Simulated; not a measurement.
# Ca3OSb2, r2SCAN: a self-consistent calculation at fixed positions

Program: an electronic-structure code (development build), plane waves with its own PAW datasets. The cell is a crystal's, with a point defect. It was generated, and needn't be a real material.

## Input

Lengths are in Å, energies in eV and positions fractional. Keys for the starting density, mixing and convergence are left out.

```yaml
crystal:
  lattice:
    - [-0.023236, 4.552267, -0.051547]
    - [4.669054, -0.023236, -0.003183]
    - [2.328469, 2.354571, -8.246391]
  atoms:
    - { symbol: Ca, position: [0.467173, 0.081093, 0.987705] }
    - { symbol: Ca, position: [0.018368, 0.458183, 0.022304] }
    - { symbol: Ca, position: [0.654794, 0.716795, 0.654869] }
    - { symbol: O, position: [0.467917, 0.486745, 0.999899] }
    - { symbol: Sb, position: [0.07628, 0.140008, 0.710417] }
    - { symbol: Sb, position: [0.800272, 0.86181, 0.28093] }
kpoints:
  mp_grid: { grid: [4, 4, 3], shift: [0.5, 0.5, 0.5] }
magnetization:
  spin_polarized: false
scf:
  occupations: { method: fermi_dirac }
  lower_state_search: "off"
hamiltonian:
  pseudopotentials: { kind: paw }
  xc: r2scan
basis:
  ecutwfc: 500
```

## Result

- Free energy: -19036.0710 eV per cell, -3172.6785 eV per atom (its zero depends on the PAW datasets)
- Energy extrapolated to zero smearing: -19035.9834 eV per cell
- Valence electrons: 66
- k-points at the start of the run: 24
- Spin: not polarised

Electrons near each atom are the smooth valence density's integral over a sphere (radii in Å: Ca 1.40, O 0.95, Sb 1.40). The spheres may overlap, only waves up to 11 Å⁻¹ are summed, and the values aren't ionic charges.

| Atom | Electrons |
|---|---|
| Ca 1 | 8.90 |
| Ca 2 | 8.76 |
| Ca 3 | 8.38 |
| O 4 | 5.76 |
| Sb 5 | 13.19 |
| Sb 6 | 13.05 |

Long-wave Fourier components of the smooth valence density, as its integral over the cell times exp(-iG·r), in electrons:

| h k l | d, Å | Re | Im |
|---|---|---|---|
| 0 0 1 | 8.217 | 12.6 | 6.72 |
| 0 1 1 | 4.493 | 3.00 | -9.24 |
| 0 1 0 | 4.489 | 7.27 | 0.92 |
| 1 0 1 | 4.412 | 4.71 | -5.96 |
| 1 0 0 | 4.361 | 4.50 | 8.04 |
| 0 0 2 | 4.109 | -3.55 | -8.33 |
| 0 1 2 | 3.556 | -17.5 | -4.47 |
| 0 1 -1 | 3.551 | -17.7 | -8.36 |
| 1 0 2 | 3.540 | -15.5 | -12.2 |
| 1 0 -1 | 3.463 | -15.1 | -7.91 |
| 1 -1 0 | 3.276 | 17.9 | 8.43 |
| 1 1 1 | 3.243 | 16.0 | 9.21 |
| 1 -1 1 | 3.059 | -12.7 | 0.74 |
| 1 1 2 | 3.034 | -13.5 | 5.88 |

This state isn't known to be the ground state.
